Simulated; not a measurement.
# Lu2I2O2, r2SCAN: a self-consistent calculation at fixed positions

Program: an electronic-structure code (development build), plane waves with its own PAW datasets. The cell is a known structure type with other elements put in, at an estimated volume, with no exact symmetry. It was generated, and needn't be a real material.

## Input

Lengths are in Å, energies in eV and positions fractional. Keys for the starting density, mixing and convergence are left out.

```yaml
crystal:
  lattice:
    - [3.71832804, -0.03011548, -0.10409296]
    - [-0.03011548, 3.79628966, 0.09851778]
    - [-0.2478981, 0.23461929, 9.16035499]
  atoms:
    - { symbol: Lu, position: [0.719252, 0.732359, 0.383451] }
    - { symbol: Lu, position: [0.255001, 0.254768, 0.60954] }
    - { symbol: I, position: [0.249106, 0.269031, 0.172748] }
    - { symbol: I, position: [0.759695, 0.680411, 0.818826] }
    - { symbol: O, position: [0.785126, 0.2373, 0.488224] }
    - { symbol: O, position: [0.222023, 0.743242, 0.481526] }
kpoints:
  mp_grid: { grid: [5, 5, 2], shift: [0.5, 0.0, 0.0] }
magnetization:
  spin_polarized: false
scf:
  occupations: { method: fermi_dirac }
  lower_state_search: "off"
hamiltonian:
  pseudopotentials: { kind: paw }
  xc: r2scan
basis:
  ecutwfc: 500
```

## Result

- Free energy: -45692.0356 eV per cell, -7615.3393 eV per atom (its zero depends on the PAW datasets)
- Energy extrapolated to zero smearing: -45692.0356 eV per cell
- Valence electrons: 96
- k-points at the start of the run: 26
- Spin: not polarised

Electrons near each atom are the smooth valence density's integral over a sphere (radii in Å: Lu 1.40, I 1.40, O 0.95). The spheres may overlap, only waves up to 11 Å⁻¹ are summed, and the values aren't ionic charges.

| Atom | Electrons |
|---|---|
| Lu 1 | 23.33 |
| Lu 2 | 23.13 |
| I 3 | 15.20 |
| I 4 | 15.18 |
| O 5 | 5.90 |
| O 6 | 5.90 |

Long-wave Fourier components of the smooth valence density, as its integral over the cell times exp(-iG·r), in electrons:

| h k l | d, Å | Re | Im |
|---|---|---|---|
| 0 0 1 | 9.141 | -33.4 | -1.59 |
| 0 0 2 | 4.570 | 0.68 | 1.45 |
| 0 1 0 | 3.792 | -9.10 | -1.15 |
| 1 0 0 | 3.714 | -1.52 | -0.41 |
| 0 1 1 | 3.568 | 3.93 | -2.61 |
| 1 0 -1 | 3.508 | -1.76 | -2.21 |
| 0 1 -1 | 3.441 | -5.75 | 1.80 |
| 1 0 1 | 3.377 | 4.82 | 2.60 |
| 0 0 3 | 3.047 | -10.5 | -3.03 |
| 0 1 2 | 2.994 | -46.1 | -5.47 |
| 1 0 -2 | 2.962 | 49.8 | -0.33 |
| 0 1 -2 | 2.848 | 51.0 | 1.71 |
| 1 0 2 | 2.808 | -46.2 | -4.17 |
| 1 -1 0 | 2.672 | 40.7 | -1.20 |

This state isn't known to be the ground state.
